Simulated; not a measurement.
# Ba2Cd2Sb2F2, PBE with spin-orbit coupling: a self-consistent calculation at fixed positions

Program: an electronic-structure code (development build), plane waves with its own PAW datasets. The cell is strained, with displaced atoms. It was generated, and needn't be a real material.

## Input

Lengths are in Å, energies in eV and positions fractional. Keys for the starting density, mixing and convergence are left out.

```yaml
crystal:
  lattice:
    - [4.379554, -0.046773, 0.050063]
    - [-0.046773, 4.612705, -0.14347]
    - [0.106485, -0.305162, 10.055295]
  atoms:
    - { symbol: Ba, position: [0.274373, 0.27572, 0.36969] }
    - { symbol: Ba, position: [0.715992, 0.741325, 0.645594] }
    - { symbol: Cd, position: [0.249144, 0.783715, 0.00617] }
    - { symbol: Cd, position: [0.775741, 0.282845, 0.998431] }
    - { symbol: Sb, position: [0.243021, 0.278548, 0.828155] }
    - { symbol: Sb, position: [0.730113, 0.755041, 0.173735] }
    - { symbol: F, position: [0.194753, 0.763393, 0.476993] }
    - { symbol: F, position: [0.726387, 0.211134, 0.478704] }
kpoints:
  mp_grid: { grid: [4, 4, 2], shift: [0.0, 0.0, 0.0] }
magnetization:
  noncollinear: true
  spin_orbit: true
scf:
  occupations: { method: fermi_dirac }
hamiltonian:
  pseudopotentials: { kind: paw_fr }
  xc: pbe
basis:
  ecutwfc: 420
```

## Result

- Free energy: -43021.2337 eV per cell, -5377.6542 eV per atom (its zero depends on the PAW datasets)
- Energy extrapolated to zero smearing: -43021.2272 eV per cell
- Valence electrons: 104
- k-points at the start of the run: 20
- Spin: spinor wavefunctions, with every site's spin moment under 0.01 μB

Electrons near each atom are the smooth valence density's integral over a sphere (radii in Å: Ba 1.40, Cd 1.40, Sb 1.40, F 0.96). The spheres may overlap, only waves up to 11 Å⁻¹ are summed, and the values aren't ionic charges.

| Atom | Electrons |
|---|---|
| Ba 1 | 7.43 |
| Ba 2 | 7.33 |
| Cd 3 | 18.83 |
| Cd 4 | 18.85 |
| Sb 5 | 13.28 |
| Sb 6 | 13.27 |
| F 7 | 6.70 |
| F 8 | 6.72 |

Long-wave Fourier components of the smooth valence density, as its integral over the cell times exp(-iG·r), in electrons:

| h k l | d, Å | Re | Im |
|---|---|---|---|
| 0 0 1 | 10.039 | 26.5 | -2.03 |
| 0 0 2 | 5.020 | 30.6 | 3.02 |
| 0 1 0 | 4.606 | -0.80 | 0.35 |
| 1 0 0 | 4.378 | 0.92 | -0.11 |
| 0 1 -1 | 4.286 | -14.4 | 2.34 |
| 0 1 1 | 4.092 | 10.3 | -1.93 |
| 1 0 1 | 4.045 | 13.0 | 1.01 |
| 1 0 -1 | 3.982 | -8.55 | -1.37 |
| 0 1 -2 | 3.502 | -23.4 | 0.99 |
| 0 0 3 | 3.346 | 5.73 | -6.72 |
| 1 0 2 | 3.334 | 26.7 | 1.21 |
| 0 1 2 | 3.295 | 27.5 | -2.83 |
| 1 0 -2 | 3.265 | -17.8 | -2.60 |
| 1 -1 0 | 3.205 | -12.5 | -1.30 |

This state isn't known to be the ground state.
